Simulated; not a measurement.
# Tb4Pt4Ga4, a composed functional: a self-consistent calculation at fixed positions

Program: an electronic-structure code (development build), plane waves with its own PAW datasets. The cell is strained, with displaced atoms. It was generated, and needn't be a real material.

## Input

Lengths are in Å, energies in eV and positions fractional. Keys for the starting density, mixing and convergence are left out.

```yaml
crystal:
  lattice:
    - [6.78303, -0.000574, -0.099548]
    - [-0.000366, 4.29858, -0.093771]
    - [-0.110157, -0.162453, 7.765078]
  atoms:
    - { symbol: Tb, position: [0.959882, 0.275144, 0.6842] }
    - { symbol: Tb, position: [0.519947, 0.718034, 0.21796] }
    - { symbol: Tb, position: [0.460153, 0.250453, 0.799993] }
    - { symbol: Tb, position: [0.03049, 0.760425, 0.30404] }
    - { symbol: Pt, position: [0.224626, 0.244282, 0.102181] }
    - { symbol: Pt, position: [0.257502, 0.772582, 0.606171] }
    - { symbol: Pt, position: [0.735858, 0.252614, 0.413171] }
    - { symbol: Pt, position: [0.781683, 0.767403, 0.915403] }
    - { symbol: Ga, position: [0.330356, 0.271436, 0.413704] }
    - { symbol: Ga, position: [0.176475, 0.716228, 0.914693] }
    - { symbol: Ga, position: [0.81492, 0.162021, 0.085346] }
    - { symbol: Ga, position: [0.685508, 0.788805, 0.571965] }
kpoints:
  mp_grid: { grid: [3, 4, 3], shift: [0.5, 0.5, 0.5] }
magnetization:
  spin_polarized: false
scf:
  occupations: { method: fermi_dirac }
  lower_state_search: "off"
hamiltonian:
  pseudopotentials: { kind: paw }
  xc: { exchange: { slater: 0.57, rpbe: 0.43 }, correlation: pbe }
basis:
  ecutwfc: 420
```

## Result

- Free energy: -103299.2249 eV per cell, -8608.2687 eV per atom (its zero depends on the PAW datasets)
- Energy extrapolated to zero smearing: -103297.6403 eV per cell
- Valence electrons: 200
- k-points at the start of the run: 18
- Spin: not polarised

Electrons near each atom are the smooth valence density's integral over a sphere (radii in Å: Tb 1.40, Pt 1.40, Ga 1.40). The spheres may overlap, only waves up to 11 Å⁻¹ are summed, and the values aren't ionic charges.

| Atom | Electrons |
|---|---|
| Tb 1 | 17.07 |
| Tb 2 | 16.98 |
| Tb 3 | 16.96 |
| Tb 4 | 17.02 |
| Pt 5 | 17.11 |
| Pt 6 | 17.12 |
| Pt 7 | 17.24 |
| Pt 8 | 17.23 |
| Ga 9 | 12.26 |
| Ga 10 | 12.29 |
| Ga 11 | 12.67 |
| Ga 12 | 12.30 |

Long-wave Fourier components of the smooth valence density, as its integral over the cell times exp(-iG·r), in electrons:

| h k l | d, Å | Re | Im |
|---|---|---|---|
| 0 0 1 | 7.757 | -3.99 | -1.80 |
| 1 0 0 | 6.781 | 3.00 | -0.46 |
| 1 0 -1 | 5.180 | 3.26 | -3.91 |
| 1 0 1 | 5.034 | 4.75 | -0.53 |
| 0 1 0 | 4.296 | 4.02 | 0.81 |
| 0 0 2 | 3.879 | -3.61 | -0.04 |
| 0 1 -1 | 3.828 | -0.98 | 2.49 |
| 0 1 1 | 3.692 | 5.00 | 1.41 |
| 1 -1 0 | 3.631 | 2.50 | 4.82 |
| 1 1 0 | 3.627 | 2.72 | 11.3 |
| 1 0 -2 | 3.409 | 11.9 | 12.1 |
| 2 0 0 | 3.390 | -24.4 | 4.79 |
| 1 1 -1 | 3.353 | -10.1 | 12.1 |
| 1 0 2 | 3.326 | -3.69 | 3.17 |

This state isn't known to be the ground state.
